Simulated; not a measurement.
# AgZn2Sm, PBE: a self-consistent calculation at fixed positions

Program: an electronic-structure code (development build), plane waves with its own PAW datasets. The cell is a known structure type with other elements put in, then strained and with its atoms displaced. It was generated, and needn't be a real material.

## Input

Lengths are in Å, energies in eV and positions fractional. Keys for the starting density, mixing and convergence are left out.

```yaml
crystal:
  lattice:
    - [0.041686, 3.019843, 3.141203]
    - [3.112671, 0.089099, 3.09379]
    - [3.190417, 3.050176, 0.011353]
  atoms:
    - { symbol: Ag, position: [0.015787, 0.997259, 0.022499] }
    - { symbol: Zn, position: [0.254145, 0.277987, 0.227258] }
    - { symbol: Zn, position: [0.770015, 0.74356, 0.727625] }
    - { symbol: Sm, position: [0.498024, 0.483261, 0.483726] }
kpoints:
  mp_grid: { grid: [5, 5, 5], shift: [0.0, 0.0, 0.5] }
magnetization:
  spin_polarized: false
scf:
  occupations: { method: fermi_dirac }
  lower_state_search: "off"
hamiltonian:
  pseudopotentials: { kind: paw }
  xc: pbe
basis:
  ecutwfc: 420
```

## Result

- Free energy: -22467.5069 eV per cell, -5616.8767 eV per atom (its zero depends on the PAW datasets)
- Energy extrapolated to zero smearing: -22467.1503 eV per cell
- Valence electrons: 59
- k-points at the start of the run: 63
- Spin: not polarised

Electrons near each atom are the smooth valence density's integral over a sphere (radii in Å: Ag 1.40, Zn 1.40, Sm 1.40). The spheres may overlap, only waves up to 11 Å⁻¹ are summed, and the values aren't ionic charges.

| Atom | Electrons |
|---|---|
| Ag 1 | 18.49 |
| Zn 2 | 11.81 |
| Zn 3 | 11.83 |
| Sm 4 | 14.23 |

Long-wave Fourier components of the smooth valence density, as its integral over the cell times exp(-iG·r), in electrons:

| h k l | d, Å | Re | Im |
|---|---|---|---|
| 1 1 1 | 3.608 | 4.90 | -5.40 |
| 0 0 1 | 3.588 | 3.88 | -3.04 |
| 1 0 0 | 3.540 | 4.80 | -1.59 |
| 0 1 0 | 3.468 | 2.07 | -0.68 |
| 0 1 1 | 3.129 | 4.58 | -1.01 |
| 1 1 0 | 3.111 | 4.79 | 2.48 |
| 1 0 1 | 2.988 | 3.97 | -3.11 |
| 1 0 -1 | 2.220 | 28.8 | -3.10 |
| 1 1 2 | 2.205 | 27.9 | 0.41 |
| 1 2 1 | 2.193 | 28.1 | -0.98 |
| 2 1 1 | 2.177 | 27.9 | -2.67 |
| 0 1 -1 | 2.134 | 27.5 | -1.31 |
| 1 -1 0 | 2.120 | 27.5 | -1.66 |
| 0 1 2 | 1.901 | 4.31 | -3.15 |

This state isn't known to be the ground state.
